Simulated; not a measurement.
# SrPt4Ir, PBE: a self-consistent calculation at fixed positions

Program: an electronic-structure code (development build), plane waves with its own PAW datasets. The system is an isolated atom, molecule or cluster in a periodic box.

## Input

Lengths are in Å, energies in eV and positions fractional. Keys for the starting density, mixing and convergence are left out.

```yaml
crystal:
  lattice:
    - [10.452387, 0.0, 0.0]
    - [0.0, 10.225636, 0.0]
    - [0.0, 0.0, 10.032556]
  atoms:
    - { symbol: Sr, position: [0.662400352, 0.345085814, 0.648272891] }
    - { symbol: Pt, position: [0.573161269, 0.61748657, 0.549071846] }
    - { symbol: Ir, position: [0.496780282, 0.541454443, 0.37784094], spin: 1 }
    - { symbol: Pt, position: [0.415574347, 0.392799053, 0.486421487] }
    - { symbol: Pt, position: [0.65868693, 0.431104802, 0.351727109] }
    - { symbol: Pt, position: [0.337599648, 0.654914186, 0.404203581] }
kpoints:
  mp_grid: { grid: [1, 1, 1], shift: [0.0, 0.0, 0.0] }
magnetization:
  spin_polarized: true
scf:
  occupations: { method: fermi_dirac }
hamiltonian:
  pseudopotentials: { kind: paw }
  xc: pbe
basis:
  ecutwfc: 420
```

## Result

- Free energy: -65552.2719 eV per cell, -10925.3787 eV per atom (its zero depends on the PAW datasets)
- Energy extrapolated to zero smearing: -65552.1184 eV per cell
- Valence electrons: 99
- k-points at the start of the run: 1
- Spin: collinear
- Total spin moment of the cell: about 0.9 μB

Electrons near each atom are the smooth valence density's integral over a sphere (radii in Å: Sr 1.40, Pt 1.40, Ir 1.40). The spheres may overlap, only waves up to 11 Å⁻¹ are summed, and the values aren't ionic charges. The spin moments are the program's own, from other spheres that don't overlap.

| Atom | Electrons | Spin moment, μB |
|---|---|---|
| Sr 1 | 7.99 | 0.01 |
| Pt 2 | 17.46 | 0.04 |
| Ir 3 | 18.44 | 0.20 |
| Pt 4 | 17.44 | 0.04 |
| Pt 5 | 17.43 | 0.09 |
| Pt 6 | 17.37 | 0.14 |

Long-wave Fourier components of the smooth valence density, as its integral over the cell times exp(-iG·r), in electrons:

| h k l | d, Å | Re | Im |
|---|---|---|---|
| 1 0 0 | 10.452 | -69.7 | 5.87 |
| 0 1 0 | 10.226 | -72.2 | 4.82 |
| 0 0 1 | 10.033 | -74.9 | -24.1 |
| 1 1 0 | 7.309 | 65.1 | -12.0 |
| 1 -1 0 | 7.309 | 39.3 | -2.52 |
| 1 0 1 | 7.238 | 48.9 | 16.4 |
| 1 0 -1 | 7.238 | 59.6 | -15.4 |
| 0 1 1 | 7.161 | 60.1 | 15.0 |
| 0 1 -1 | 7.161 | 48.5 | -27.1 |
| 1 1 1 | 5.908 | -49.2 | -15.5 |
| 1 1 -1 | 5.908 | -43.7 | 28.3 |
| 1 -1 1 | 5.908 | -31.8 | -9.72 |
| 1 -1 -1 | 5.908 | -36.6 | 3.90 |
| 2 0 0 | 5.226 | 14.3 | -5.00 |

This state isn't known to be the ground state.
